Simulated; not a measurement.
# Mg7S8, PBEsol: a self-consistent calculation at fixed positions

Program: an electronic-structure code (development build), plane waves with its own PAW datasets. The cell is a crystal's, with a point defect. It was generated, and needn't be a real material.

## Input

Lengths are in Å, energies in eV and positions fractional. Keys for the starting density, mixing and convergence are left out.

```yaml
crystal:
  lattice:
    - [0.0, 5.23615321, 5.23615321]
    - [5.23615321, 0.0, 5.23615321]
    - [5.23615321, 5.23615321, 0.0]
  atoms:
    - { symbol: Mg, position: [0.0, 0.0, 0.5] }
    - { symbol: Mg, position: [0.0, 0.5, 0.0] }
    - { symbol: Mg, position: [0.0, 0.5, 0.5] }
    - { symbol: Mg, position: [0.5, 0.0, 0.0] }
    - { symbol: Mg, position: [0.5, 0.0, 0.5] }
    - { symbol: Mg, position: [0.5, 0.5, 0.0] }
    - { symbol: Mg, position: [0.5, 0.5, 0.5] }
    - { symbol: S, position: [0.25, 0.25, 0.25] }
    - { symbol: S, position: [0.259074075, 0.259074075, 0.740925925], spin: 0.1667 }
    - { symbol: S, position: [0.259074075, 0.740925925, 0.259074075], spin: 0.1667 }
    - { symbol: S, position: [0.259074075, 0.740925925, 0.740925925], spin: 0.1667 }
    - { symbol: S, position: [0.740925925, 0.259074075, 0.259074075], spin: 0.1667 }
    - { symbol: S, position: [0.740925925, 0.259074075, 0.740925925], spin: 0.1667 }
    - { symbol: S, position: [0.740925925, 0.740925925, 0.259074075], spin: 0.1667 }
    - { symbol: S, position: [0.75, 0.75, 0.75] }
kpoints:
  mp_grid: { grid: [3, 3, 3], shift: [0.0, 0.0, 0.0] }
magnetization:
  spin_polarized: true
scf:
  occupations: { method: fermi_dirac, width: 0.0108 }
hamiltonian:
  pseudopotentials: { kind: paw }
  xc: pbesol
basis:
  ecutwfc: 420
total_charge: -1
```

## Result

- Free energy: -20476.3157 eV per cell, -1365.0877 eV per atom (its zero depends on the PAW datasets)
- Energy extrapolated to zero smearing: -20476.3111 eV per cell
- Valence electrons: 119
- k-points at the start of the run: 4
- Spin: collinear
- Total spin moment of the cell: about 0.8 μB

Electrons near each atom are the smooth valence density's integral over a sphere (radii in Å: Mg 1.40, S 1.32). The spheres may overlap, only waves up to 11 Å⁻¹ are summed, and the values aren't ionic charges. The spin moments are the program's own, from other spheres that don't overlap.

| Atom | Electrons | Spin moment, μB |
|---|---|---|
| Mg 1 | 9.00 | 0.00 |
| Mg 2 | 9.00 | 0.00 |
| Mg 3 | 9.00 | 0.00 |
| Mg 4 | 9.00 | 0.00 |
| Mg 5 | 9.00 | 0.00 |
| Mg 6 | 9.00 | 0.00 |
| Mg 7 | 9.27 | 0.01 |
| S 8 | 5.45 | 0.02 |
| S 9 | 5.39 | 0.09 |
| S 10 | 5.39 | 0.09 |
| S 11 | 5.39 | 0.09 |
| S 12 | 5.39 | 0.09 |
| S 13 | 5.39 | 0.09 |
| S 14 | 5.39 | 0.09 |
| S 15 | 5.45 | 0.02 |

Long-wave Fourier components of the smooth valence density, as its integral over the cell times exp(-iG·r), in electrons:

| h k l | d, Å | Re | Im |
|---|---|---|---|
| 0 0 1 | 6.046 | -10.5 | 0.00 |
| 0 1 0 | 6.046 | -10.5 | 0.00 |
| 1 0 0 | 6.046 | -10.5 | 0.00 |
| 1 1 1 | 6.046 | -10.5 | 0.00 |
| 0 1 1 | 5.236 | -8.26 | 0.00 |
| 1 0 1 | 5.236 | -8.26 | 0.00 |
| 1 1 0 | 5.236 | -8.26 | 0.00 |
| 0 1 -1 | 3.703 | -7.46 | 0.00 |
| 1 0 -1 | 3.703 | -7.46 | 0.00 |
| 1 1 2 | 3.703 | -7.46 | 0.00 |
| 1 2 1 | 3.703 | -7.46 | 0.00 |
| 1 -1 0 | 3.703 | -7.46 | 0.00 |
| 2 1 1 | 3.703 | -7.46 | 0.00 |
| 0 1 2 | 3.158 | -6.87 | 0.00 |

This state isn't known to be the ground state.
